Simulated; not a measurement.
# Ba3Yb4O9, PBE: a self-consistent calculation at fixed positions

Program: an electronic-structure code (development build), plane waves with its own PAW datasets. The cell is disordered. It was generated, and needn't be a real material.

## Input

Lengths are in Å, energies in eV and positions fractional. Keys for the starting density, mixing and convergence are left out.

```yaml
crystal:
  lattice:
    - [6.027888, -0.637433, -0.530387]
    - [0.576578, 6.951656, -0.777313]
    - [0.083017, -0.880055, 6.784854]
  atoms:
    - { symbol: Ba, position: [0.0143, 0.565388, 0.246427] }
    - { symbol: Ba, position: [0.518645, 0.427244, 0.398098] }
    - { symbol: Ba, position: [0.872536, 0.047674, 0.402424] }
    - { symbol: Yb, position: [0.750069, 0.358069, 0.820303] }
    - { symbol: Yb, position: [0.252197, 0.257789, 0.856062] }
    - { symbol: Yb, position: [0.375367, 0.904078, 0.499247] }
    - { symbol: Yb, position: [0.98118, 0.896381, 0.923244] }
    - { symbol: O, position: [0.71658, 0.155366, 0.084769] }
    - { symbol: O, position: [0.561264, 0.935679, 0.95605] }
    - { symbol: O, position: [0.279438, 0.136648, 0.166254] }
    - { symbol: O, position: [0.662857, 0.01193, 0.761281] }
    - { symbol: O, position: [0.492392, 0.989754, 0.198855] }
    - { symbol: O, position: [0.357218, 0.585983, 0.80551] }
    - { symbol: O, position: [0.440998, 0.567819, 0.042382] }
    - { symbol: O, position: [0.064693, 0.467473, 0.668011] }
    - { symbol: O, position: [0.178214, 0.688146, 0.661212] }
kpoints:
  mp_grid: { grid: [3, 3, 3], shift: [0.5, 0.5, 0.0] }
magnetization:
  spin_polarized: false
scf:
  occupations: { method: fermi_dirac }
  lower_state_search: "off"
hamiltonian:
  pseudopotentials: { kind: paw }
  xc: pbe
basis:
  ecutwfc: 420
```

## Result

- Free energy: -78121.9595 eV per cell, -4882.6225 eV per atom (its zero depends on the PAW datasets)
- Energy extrapolated to zero smearing: -78121.7240 eV per cell
- Valence electrons: 180
- k-points at the start of the run: 14
- Spin: not polarised

Electrons near each atom are the smooth valence density's integral over a sphere (radii in Å: Ba 1.40, Yb 1.40, O 0.95). The spheres may overlap, only waves up to 11 Å⁻¹ are summed, and the values aren't ionic charges.

| Atom | Electrons |
|---|---|
| Ba 1 | 7.48 |
| Ba 2 | 7.45 |
| Ba 3 | 7.53 |
| Yb 4 | 22.15 |
| Yb 5 | 22.15 |
| Yb 6 | 22.15 |
| Yb 7 | 22.04 |
| O 8 | 5.51 |
| O 9 | 5.40 |
| O 10 | 5.50 |
| O 11 | 5.58 |
| O 12 | 5.51 |
| O 13 | 5.47 |
| O 14 | 5.47 |
| O 15 | 5.50 |
| O 16 | 5.55 |

Long-wave Fourier components of the smooth valence density, as its integral over the cell times exp(-iG·r), in electrons:

| h k l | d, Å | Re | Im |
|---|---|---|---|
| 0 1 0 | 6.817 | 19.7 | -13.5 |
| 0 0 1 | 6.634 | 25.0 | 37.6 |
| 1 0 0 | 6.071 | -6.11 | -14.2 |
| 0 1 -1 | 5.444 | -14.5 | -7.71 |
| 1 0 -1 | 4.633 | 14.4 | 1.54 |
| 1 -1 0 | 4.598 | -14.9 | -7.25 |
| 1 1 0 | 4.472 | 6.80 | 2.29 |
| 1 0 1 | 4.339 | 15.8 | 23.5 |
| 0 1 1 | 4.274 | 12.3 | -29.8 |
| 1 1 -1 | 4.119 | 6.25 | 13.8 |
| 1 -1 1 | 3.991 | 34.3 | -1.48 |
| 1 -1 -1 | 3.598 | 32.2 | -5.73 |
| 0 2 0 | 3.409 | 14.7 | 35.5 |
| 1 1 1 | 3.400 | 1.72 | 28.9 |

This state isn't known to be the ground state.
